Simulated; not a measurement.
# B2Pr2Pd6, r2SCAN: a self-consistent calculation at fixed positions

Program: an electronic-structure code (development build), plane waves with its own PAW datasets. The cell matches entry 1511296 of the Crystallography Open Database, at 1.002 times its volume per atom.

## Input

Lengths are in Å, energies in eV and positions fractional. Keys for the starting density, mixing and convergence are left out.

```yaml
crystal:
  lattice:
    - [4.19663603, 4.19663603, 0.0]
    - [4.19663603, -4.19663603, 0.0]
    - [0.0, 0.0, 4.19663603]
  atoms:
    - { symbol: B, position: [0.0, 0.5, 0.5] }
    - { symbol: B, position: [0.5, 0.0, 0.5] }
    - { symbol: Pr, position: [0.0, 0.0, 0.0], spin: 2.0 }
    - { symbol: Pr, position: [0.5, 0.5, 0.0], spin: -2.0 }
    - { symbol: Pd, position: [0.25, 0.75, 0.5], spin: 1.0 }
    - { symbol: Pd, position: [0.75, 0.25, 0.5], spin: -1.0 }
    - { symbol: Pd, position: [0.25, 0.25, 0.5], spin: 1.0 }
    - { symbol: Pd, position: [0.75, 0.75, 0.5], spin: -1.0 }
    - { symbol: Pd, position: [0.0, 0.5, 0.0], spin: 1.0 }
    - { symbol: Pd, position: [0.5, 0.0, 0.0], spin: -1.0 }
kpoints:
  mp_grid: { grid: [3, 3, 4], shift: [0.5, 0.5, 0.5] }
magnetization:
  spin_polarized: true
scf:
  occupations: { method: fermi_dirac }
hamiltonian:
  pseudopotentials: { kind: paw }
  xc: r2scan
basis:
  ecutwfc: 500
```

## Result

- Free energy: -56129.7287 eV per cell, -5612.9729 eV per atom (its zero depends on the PAW datasets)
- Energy extrapolated to zero smearing: -56129.5724 eV per cell
- Valence electrons: 140
- k-points at the start of the run: 18 (the crystal's symmetry wasn't imposed)
- Spin: collinear
- Total spin moment of the cell: about 0.0 μB

Electrons near each atom are the smooth valence density's integral over a sphere (radii in Å: B 1.15, Pr 1.40, Pd 1.40). The spheres may overlap, only waves up to 11 Å⁻¹ are summed, and the values aren't ionic charges. The spin moments are the program's own, from other spheres that don't overlap.

| Atom | Electrons | Spin moment, μB |
|---|---|---|
| B 1 | 3.33 | 0.00 |
| B 2 | 3.33 | 0.00 |
| Pr 3 | 10.58 | 2.17 |
| Pr 4 | 10.58 | -2.17 |
| Pd 5 | 17.68 | 0.01 |
| Pd 6 | 17.68 | 0.01 |
| Pd 7 | 17.68 | -0.01 |
| Pd 8 | 17.68 | -0.01 |
| Pd 9 | 17.68 | 0.00 |
| Pd 10 | 17.68 | 0.00 |

Long-wave Fourier components of the smooth valence density, as its integral over the cell times exp(-iG·r), in electrons:

| h k l | d, Å | Re | Im |
|---|---|---|---|
| 0 0 1 | 4.197 | -16.3 | 0.00 |
| 1 1 0 | 4.197 | -16.3 | 0.00 |
| 1 -1 0 | 4.197 | -16.3 | 0.00 |
| 0 2 0 | 2.967 | -9.41 | 0.00 |
| 1 1 1 | 2.967 | -9.39 | 0.00 |
| 1 1 -1 | 2.967 | -9.39 | 0.00 |
| 1 -1 1 | 2.967 | -9.39 | 0.00 |
| 1 -1 -1 | 2.967 | -9.39 | 0.00 |
| 2 0 0 | 2.967 | -9.41 | 0.00 |
| 1 2 0 | 2.654 | -0.02 | 0.00 |
| 1 -2 0 | 2.654 | 0.02 | 0.00 |
| 2 1 0 | 2.654 | -0.02 | 0.00 |
| 2 -1 0 | 2.654 | 0.02 | 0.00 |
| 0 2 1 | 2.423 | 63.1 | 0.00 |

This state isn't known to be the ground state. An open f shell has many self-consistent states, and a run often ends in a higher one.
